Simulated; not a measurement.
# Sr2MoFeAs6, PBE: a self-consistent calculation at fixed positions

Program: an electronic-structure code (development build), plane waves with its own PAW datasets. The cell is a known structure type with other elements put in, at an estimated volume. It was generated, and needn't be a real material.

## Input

Lengths are in Å, energies in eV and positions fractional. Keys for the starting density, mixing and convergence are left out.

```yaml
crystal:
  lattice:
    - [0.0, 6.590163, 0.0]
    - [6.590163, 0.0, 0.0]
    - [3.295081, 3.295081, -4.675575]
  atoms:
    - { symbol: Sr, position: [0.75, 0.25, 0.5] }
    - { symbol: Sr, position: [0.25, 0.75, 0.5] }
    - { symbol: Mo, position: [0.5, 0.5, 0.0] }
    - { symbol: Fe, position: [0.0, 0.0, 0.0] }
    - { symbol: As, position: [0.235, 0.235, 0.53] }
    - { symbol: As, position: [0.765, 0.765, 0.47] }
    - { symbol: As, position: [0.248, 0.248, 0.0] }
    - { symbol: As, position: [0.248, 0.752, 0.0] }
    - { symbol: As, position: [0.752, 0.752, 0.0] }
    - { symbol: As, position: [0.752, 0.248, 0.0] }
kpoints:
  mp_grid: { grid: [4, 4, 4], shift: [0.0, 0.0, 0.0] }
magnetization:
  spin_polarized: false
scf:
  occupations: { method: methfessel_paxton, width: 0.1261 }
  lower_state_search: "off"
hamiltonian:
  pseudopotentials: { kind: paw }
  xc: pbe
basis:
  ecutwfc: 420
```

## Result

- Free energy: -45662.4811 eV per cell, -4566.2481 eV per atom (its zero depends on the PAW datasets)
- Energy extrapolated to zero smearing: -45662.4834 eV per cell
- Valence electrons: 140
- k-points at the start of the run: 13
- Spin: not polarised

Electrons near each atom are the smooth valence density's integral over a sphere (radii in Å: Sr 1.40, Mo 1.40, Fe 1.40, As 1.40). The spheres may overlap, only waves up to 11 Å⁻¹ are summed, and the values aren't ionic charges.

| Atom | Electrons |
|---|---|
| Sr 1 | 8.03 |
| Sr 2 | 8.03 |
| Mo 3 | 13.17 |
| Fe 4 | 16.63 |
| As 5 | 14.23 |
| As 6 | 14.23 |
| As 7 | 14.23 |
| As 8 | 14.23 |
| As 9 | 14.23 |
| As 10 | 14.23 |

Long-wave Fourier components of the smooth valence density, as its integral over the cell times exp(-iG·r), in electrons:

| h k l | d, Å | Re | Im |
|---|---|---|---|
| 0 1 0 | 5.387 | 5.92 | 0.00 |
| 0 1 1 | 5.387 | 5.92 | 0.00 |
| 1 0 0 | 5.387 | 5.92 | 0.00 |
| 1 0 1 | 5.387 | 5.92 | 0.00 |
| 0 0 1 | 4.676 | 36.2 | 0.00 |
| 1 1 1 | 4.660 | 35.8 | 0.00 |
| 1 -1 0 | 4.660 | 35.8 | 0.00 |
| 1 1 0 | 3.301 | 9.79 | 0.00 |
| 1 1 2 | 3.301 | 9.79 | 0.00 |
| 1 -1 1 | 3.301 | 9.79 | 0.00 |
| 1 -1 -1 | 3.301 | 9.79 | 0.00 |
| 0 2 1 | 3.295 | 9.40 | 0.00 |
| 2 0 1 | 3.295 | 9.40 | 0.00 |
| 0 1 2 | 2.818 | -1.00 | 0.00 |

This state isn't known to be the ground state.
